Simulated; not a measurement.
# TlCs2F6Bi, a composed functional: a self-consistent calculation at fixed positions

Program: an electronic-structure code (development build), plane waves with its own PAW datasets. The cell is a slab in vacuum. It was generated, and needn't be a real material.

## Input

Lengths are in Å, energies in eV and positions fractional. Keys for the starting density, mixing and convergence are left out.

```yaml
crystal:
  lattice:
    - [6.95473, 0.0, 0.0]
    - [-3.561943, -6.107728, 0.0]
    - [0.0, 0.0, 21.43670249]
  atoms:
    - { symbol: Tl, position: [0.609081, 0.383333, 0.47090434] }
    - { symbol: Cs, position: [0.286129, 0.700609, 0.4042296] }
    - { symbol: Cs, position: [0.922758, 0.041681, 0.53791142] }
    - { symbol: F, position: [0.42399, 0.017924, 0.54265197] }
    - { symbol: F, position: [0.26684, 0.185982, 0.39651621] }
    - { symbol: F, position: [0.804176, 0.725708, 0.40108711] }
    - { symbol: F, position: [0.96038, 0.559556, 0.54123869] }
    - { symbol: F, position: [0.786182, 0.181941, 0.39736569] }
    - { symbol: F, position: [0.428188, 0.56623, 0.54306819] }
    - { symbol: Bi, position: [0.262631, 0.722538, 0.60348379] }
kpoints:
  mp_grid: { grid: [3, 3, 1], shift: [0.0, 0.0, 0.0] }
magnetization:
  spin_polarized: false
scf:
  occupations: { method: fermi_dirac }
  lower_state_search: "off"
hamiltonian:
  pseudopotentials: { kind: paw }
  xc:
    exchange: { pbe: { weight: 1.0, kappa: 0.917, mu: 0.209 } }
    correlation: lda
efield:
  axis: 3
  dipole_correction: true
  amplitude: 0.151
basis:
  ecutwfc: 420
```

## Result

- Free energy: -40364.0472 eV per cell, -4036.4047 eV per atom (its zero depends on the PAW datasets)
- Energy extrapolated to zero smearing: -40363.9282 eV per cell
- Valence electrons: 88
- k-points at the start of the run: 5
- Spin: not polarised

Electrons near each atom are the smooth valence density's integral over a sphere (radii in Å: Tl 1.40, Cs 1.40, F 0.96, Bi 1.40). The spheres may overlap, only waves up to 11 Å⁻¹ are summed, and the values aren't ionic charges.

| Atom | Electrons |
|---|---|
| Tl 1 | 11.04 |
| Cs 2 | 6.67 |
| Cs 3 | 6.67 |
| F 4 | 6.64 |
| F 5 | 6.55 |
| F 6 | 6.56 |
| F 7 | 6.64 |
| F 8 | 6.54 |
| F 9 | 6.62 |
| Bi 10 | 12.58 |

Long-wave Fourier components of the smooth valence density, as its integral over the cell times exp(-iG·r), in electrons:

| h k l | d, Å | Re | Im |
|---|---|---|---|
| 0 0 1 | 21.437 | -77.0 | -3.63 |
| 0 0 2 | 10.718 | 49.1 | 4.48 |
| 0 0 3 | 7.146 | -15.7 | -0.97 |
| 0 1 0 | 6.108 | -7.01 | 8.01 |
| 1 -1 0 | 6.080 | -11.0 | -4.78 |
| 1 0 0 | 6.008 | -7.38 | -6.64 |
| 0 1 1 | 5.874 | -2.47 | -7.18 |
| 0 1 -1 | 5.874 | 16.4 | -4.16 |
| 1 -1 1 | 5.849 | 5.15 | -3.33 |
| 1 -1 -1 | 5.849 | 12.4 | 14.1 |
| 1 0 1 | 5.785 | 16.4 | 3.85 |
| 1 0 -1 | 5.785 | -1.81 | 4.58 |
| 0 0 4 | 5.359 | -10.6 | -6.37 |
| 0 1 2 | 5.307 | 8.25 | 1.90 |

This state isn't known to be the ground state.
